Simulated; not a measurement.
# Sn4Rh2, a composed functional: a self-consistent calculation at fixed positions

Program: an electronic-structure code (development build), plane waves with its own PAW datasets. The cell is strained, with displaced atoms. It was generated, and needn't be a real material.

## Input

Lengths are in Å, energies in eV and positions fractional. Keys for the starting density, mixing and convergence are left out.

```yaml
crystal:
  lattice:
    - [-3.187968, 3.268247, 2.86855]
    - [3.19408, -3.212894, 2.812745]
    - [3.191027, 3.215952, -2.805818]
  atoms:
    - { symbol: Sn, position: [0.651652, 0.165188, 0.812568] }
    - { symbol: Sn, position: [0.183063, 0.342262, 0.5137] }
    - { symbol: Sn, position: [0.346754, 0.845612, 0.175844] }
    - { symbol: Sn, position: [0.859405, 0.658963, 0.515427] }
    - { symbol: Rh, position: [0.232794, 0.253752, 0.976853] }
    - { symbol: Rh, position: [0.759561, 0.75013, 0.995298] }
kpoints:
  mp_grid: { grid: [3, 3, 2], shift: [0, 0, 0] }
magnetization:
  spin_polarized: false
scf:
  occupations: { method: fermi_dirac }
hamiltonian:
  pseudopotentials: { kind: paw }
  xc: { exchange: pbe, correlation: pbe, exx: { coeff: 0.33 } }
basis:
  ecutwfc: 420
```

## Result

The hybrid ran on the mesh above. Its free energy and density were then corrected to a 4×4×4 mesh, by adding the change that a PBE run showed between the two meshes.

- Free energy: -36927.1089 eV per cell, -6154.5182 eV per atom (its zero depends on the PAW datasets)
- Valence electrons: 90
- k-points at the start of the run: 10
- Spin: not polarised

Electrons near each atom are the smooth valence density's integral over a sphere (radii in Å: Sn 1.40, Rh 1.40). The spheres may overlap, only waves up to 11 Å⁻¹ are summed, and the values aren't ionic charges.

| Atom | Electrons |
|---|---|
| Sn 1 | 12.26 |
| Sn 2 | 12.29 |
| Sn 3 | 12.25 |
| Sn 4 | 12.25 |
| Rh 5 | 16.46 |
| Rh 6 | 16.44 |

Long-wave Fourier components of the smooth valence density, as the integral over the cell of the density times exp(-iG·r), in electrons:

| h k l | d, Å | Re | Im |
|---|---|---|---|
| 0 0 1 | 4.551 | 15.1 | 4.70 |
| 1 -1 0 | 4.547 | 15.2 | -1.00 |
| 1 0 0 | 4.314 | 1.17 | -1.46 |
| 0 1 0 | 4.249 | -0.48 | -0.34 |
| 1 0 -1 | 4.239 | 0.35 | 0.08 |
| 0 1 -1 | 4.232 | -1.77 | 1.96 |
| 1 -1 1 | 3.242 | 8.95 | 3.93 |
| 1 -1 -1 | 3.192 | 7.46 | -0.94 |
| 1 1 -1 | 2.840 | 10.4 | -0.16 |
| 1 0 1 | 2.596 | -18.6 | 1.41 |
| 2 -1 0 | 2.592 | 25.6 | -3.08 |
| 0 1 1 | 2.569 | 22.3 | -0.61 |
| 2 -1 -1 | 2.564 | -17.9 | 2.26 |
| 1 -2 1 | 2.558 | 18.6 | -2.52 |

This state isn't known to be the ground state.
